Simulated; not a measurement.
# Pd4Pb2La4, PBE: a self-consistent calculation at fixed positions

Program: an electronic-structure code (development build), plane waves with its own PAW datasets. The cell is a slab in vacuum. It was generated, and needn't be a real material.

## Input

Lengths are in Å, energies in eV and positions fractional. Keys for the starting density, mixing and convergence are left out.

```yaml
crystal:
  lattice:
    - [7.934486, 0.0, 0.0]
    - [0.046248, 7.781222, 0.0]
    - [0.0, 0.0, 19.18913017]
  atoms:
    - { symbol: Pd, position: [0.40029, 0.877115, 0.55294792] }
    - { symbol: Pd, position: [0.13274, 0.35212, 0.5555433] }
    - { symbol: Pd, position: [0.641332, 0.116036, 0.54463661] }
    - { symbol: Pd, position: [0.865654, 0.619019, 0.54229255] }
    - { symbol: Pb, position: [0.00865, 0.974383, 0.55704089] }
    - { symbol: Pb, position: [0.500589, 0.482404, 0.55629848] }
    - { symbol: La, position: [0.171571, 0.679345, 0.44711355] }
    - { symbol: La, position: [0.334017, 0.177988, 0.45018906] }
    - { symbol: La, position: [0.830909, 0.316492, 0.45312217] }
    - { symbol: La, position: [0.69032, 0.800968, 0.44295911] }
kpoints:
  mp_grid: { grid: [3, 3, 1], shift: [0.0, 0.5, 0.0] }
magnetization:
  spin_polarized: false
scf:
  occupations: { method: fermi_dirac }
  lower_state_search: "off"
hamiltonian:
  pseudopotentials: { kind: paw }
  xc: pbe
efield:
  axis: 3
  dipole_correction: true
basis:
  ecutwfc: 420
```

## Result

- Free energy: -76703.9081 eV per cell, -7670.3908 eV per atom (its zero depends on the PAW datasets)
- Energy extrapolated to zero smearing: -76703.6841 eV per cell
- Valence electrons: 144
- k-points at the start of the run: 5
- Spin: not polarised

Electrons near each atom are the smooth valence density's integral over a sphere (radii in Å: Pd 1.40, Pb 1.40, La 1.40). The spheres may overlap, only waves up to 11 Å⁻¹ are summed, and the values aren't ionic charges.

| Atom | Electrons |
|---|---|
| Pd 1 | 17.13 |
| Pd 2 | 17.12 |
| Pd 3 | 17.21 |
| Pd 4 | 17.23 |
| Pb 5 | 11.97 |
| Pb 6 | 11.97 |
| La 7 | 8.16 |
| La 8 | 8.19 |
| La 9 | 8.23 |
| La 10 | 8.20 |

Long-wave Fourier components of the smooth valence density, as its integral over the cell times exp(-iG·r), in electrons:

| h k l | d, Å | Re | Im |
|---|---|---|---|
| 0 0 1 | 19.189 | -134 | 17.6 |
| 0 0 2 | 9.595 | 107 | -33.2 |
| 1 0 0 | 7.934 | -0.93 | 3.22 |
| 0 1 0 | 7.781 | 1.32 | -0.54 |
| 1 0 1 | 7.332 | 1.90 | -4.17 |
| 1 0 -1 | 7.332 | -0.15 | -2.82 |
| 0 1 1 | 7.211 | 0.19 | 1.49 |
| 0 1 -1 | 7.211 | -2.60 | -0.28 |
| 0 0 3 | 6.396 | -70.3 | 44.6 |
| 1 0 2 | 6.114 | -2.24 | 5.48 |
| 1 0 -2 | 6.114 | 0.86 | 2.96 |
| 0 1 2 | 6.043 | -1.45 | -2.37 |
| 0 1 -2 | 6.043 | 3.19 | 0.87 |
| 1 1 0 | 5.572 | -16.9 | -0.20 |

This state isn't known to be the ground state.
